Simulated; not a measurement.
# Sm6Sb2O6, r2SCAN: a self-consistent calculation at fixed positions

Program: an electronic-structure code (development build), plane waves with its own PAW datasets. The cell matches entry 4102588 of the Crystallography Open Database, at 1.026 times its volume per atom.

## Input

Lengths are in Å, energies in eV and positions fractional. Keys for the starting density, mixing and convergence are left out.

```yaml
crystal:
  lattice:
    - [0.0, 3.983908, 0.0]
    - [6.723052, -1.991954, 0.0]
    - [-1.022325, 1.991954, -10.582967]
  atoms:
    - { symbol: Sm, position: [0.11901, 0.79415, 0.55613] }
    - { symbol: Sm, position: [0.88099, 0.20585, 0.44387] }
    - { symbol: Sm, position: [0.34352, 0.89398, 0.20694] }
    - { symbol: Sm, position: [0.65648, 0.10602, 0.79306] }
    - { symbol: Sm, position: [0.87253, 0.64543, 0.90037] }
    - { symbol: Sm, position: [0.12747, 0.35457, 0.09963] }
    - { symbol: Sb, position: [0.38089, 0.44292, 0.68114] }
    - { symbol: Sb, position: [0.61911, 0.55708, 0.31886] }
    - { symbol: O, position: [0.311, 0.0315, 0.4095] }
    - { symbol: O, position: [0.689, 0.9685, 0.5905] }
    - { symbol: O, position: [0.3367, 0.6878, 0.0144] }
    - { symbol: O, position: [0.6633, 0.3122, 0.9856] }
    - { symbol: O, position: [0.9358, 0.0679, 0.1963] }
    - { symbol: O, position: [0.0642, 0.9321, 0.8037] }
kpoints:
  mp_grid: { grid: [5, 3, 2], shift: [0.5, 0.5, 0.0] }
magnetization:
  spin_polarized: false
scf:
  occupations: { method: fermi_dirac }
hamiltonian:
  pseudopotentials: { kind: paw }
  xc: r2scan
basis:
  ecutwfc: 500
```

## Result

- Free energy: -65953.6082 eV per cell, -4710.9720 eV per atom (its zero depends on the PAW datasets)
- Energy extrapolated to zero smearing: -65953.0785 eV per cell
- Valence electrons: 162
- k-points at the start of the run: 16 (the crystal's symmetry wasn't imposed)
- Spin: not polarised

Electrons near each atom are the smooth valence density's integral over a sphere (radii in Å: Sm 1.40, Sb 1.40, O 0.95). The spheres may overlap, only waves up to 11 Å⁻¹ are summed, and the values aren't ionic charges.

| Atom | Electrons |
|---|---|
| Sm 1 | 13.67 |
| Sm 2 | 13.67 |
| Sm 3 | 13.74 |
| Sm 4 | 13.74 |
| Sm 5 | 13.73 |
| Sm 6 | 13.73 |
| Sb 7 | 13.21 |
| Sb 8 | 13.21 |
| O 9 | 5.74 |
| O 10 | 5.74 |
| O 11 | 5.69 |
| O 12 | 5.69 |
| O 13 | 5.69 |
| O 14 | 5.69 |

Long-wave Fourier components of the smooth valence density, as its integral over the cell times exp(-iG·r), in electrons:

| h k l | d, Å | Re | Im |
|---|---|---|---|
| 0 0 1 | 10.583 | -2.15 | 0.00 |
| 0 1 0 | 6.692 | 4.64 | 0.00 |
| 0 1 -1 | 5.919 | -12.8 | 0.00 |
| 0 1 1 | 5.425 | -15.9 | 0.00 |
| 0 0 2 | 5.292 | -3.87 | 0.00 |
| 0 1 -2 | 4.360 | -7.45 | 0.00 |
| 0 1 2 | 3.969 | -8.83 | 0.00 |
| 1 -1 1 | 3.776 | 2.98 | -0.01 |
| 1 0 0 | 3.776 | 2.98 | -0.01 |
| 1 0 1 | 3.740 | -7.69 | 0.01 |
| 1 -1 0 | 3.740 | -7.69 | 0.01 |
| 0 0 3 | 3.528 | -8.30 | 0.00 |
| 1 0 -1 | 3.397 | 10.8 | 0.02 |
| 1 -1 2 | 3.397 | 10.8 | 0.02 |

This state isn't known to be the ground state.
